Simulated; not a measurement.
# O6B2Tm4, RPBE: a self-consistent calculation at fixed positions

Program: an electronic-structure code (development build), plane waves with its own PAW datasets. The cell is a known structure type with other elements put in, then strained and with its atoms displaced. It was generated, and needn't be a real material.

## Input

Lengths are in Å, energies in eV and positions fractional. Keys for the starting density, mixing and convergence are left out.

```yaml
crystal:
  lattice:
    - [4.669444, 3.175359, -0.021898]
    - [4.71631, -3.244972, -0.244636]
    - [0.149347, -0.185385, -5.397597]
  atoms:
    - { symbol: O, position: [0.121147, 0.116081, 0.002673] }
    - { symbol: O, position: [0.875992, 0.882732, 0.495705] }
    - { symbol: O, position: [0.888805, 0.875365, 0.995398] }
    - { symbol: O, position: [0.109372, 0.127298, 0.497765] }
    - { symbol: B, position: [0.096296, 0.902104, 0.749938] }
    - { symbol: B, position: [0.89767, 0.090123, 0.2558] }
    - { symbol: Tm, position: [0.472287, 0.188793, 0.743256] }
    - { symbol: Tm, position: [0.514568, 0.809853, 0.253223] }
    - { symbol: Tm, position: [0.800225, 0.526219, 0.746329] }
    - { symbol: Tm, position: [0.186196, 0.472893, 0.254426] }
    - { symbol: O, position: [0.351334, 0.654248, 0.817839] }
    - { symbol: O, position: [0.642928, 0.354472, 0.316343] }
kpoints:
  mp_grid: { grid: [4, 4, 4], shift: [0.0, 0.5, 0.0] }
magnetization:
  spin_polarized: false
scf:
  occupations: { method: fermi_dirac, width: 0.0343 }
  lower_state_search: "off"
hamiltonian:
  pseudopotentials: { kind: paw }
  xc: rpbe
basis:
  ecutwfc: 420
```

## Result

- Free energy: -55424.8337 eV per cell, -4618.7361 eV per atom (its zero depends on the PAW datasets)
- Energy extrapolated to zero smearing: -55424.7035 eV per cell
- Valence electrons: 134
- k-points at the start of the run: 32
- Spin: not polarised

Electrons near each atom are the smooth valence density's integral over a sphere (radii in Å: O 0.95, B 1.15, Tm 1.40). The spheres may overlap, only waves up to 11 Å⁻¹ are summed, and the values aren't ionic charges.

| Atom | Electrons |
|---|---|
| O 1 | 5.61 |
| O 2 | 5.66 |
| O 3 | 5.62 |
| O 4 | 5.64 |
| B 5 | 2.75 |
| B 6 | 2.67 |
| Tm 7 | 20.99 |
| Tm 8 | 21.00 |
| Tm 9 | 21.00 |
| Tm 10 | 21.00 |
| O 11 | 5.64 |
| O 12 | 5.61 |

Long-wave Fourier components of the smooth valence density, as its integral over the cell times exp(-iG·r), in electrons:

| h k l | d, Å | Re | Im |
|---|---|---|---|
| 0 0 1 | 5.382 | -2.30 | -0.21 |
| 0 1 0 | 5.320 | -11.5 | 0.16 |
| 1 0 0 | 5.261 | -12.3 | -0.98 |
| 1 1 0 | 4.687 | -21.9 | -1.66 |
| 0 1 1 | 3.962 | 18.7 | 4.44 |
| 1 0 -1 | 3.810 | 20.4 | -2.63 |
| 1 0 1 | 3.716 | -18.6 | -4.82 |
| 1 1 1 | 3.635 | 1.11 | -0.53 |
| 0 1 -1 | 3.627 | -16.8 | 3.95 |
| 1 1 -1 | 3.442 | 1.16 | -0.43 |
| 1 -1 0 | 3.204 | 2.54 | -0.48 |
| 1 -1 -1 | 2.840 | -54.0 | 0.63 |
| 1 2 0 | 2.822 | 24.7 | 2.17 |
| 2 1 0 | 2.796 | 23.3 | 3.22 |

This state isn't known to be the ground state.
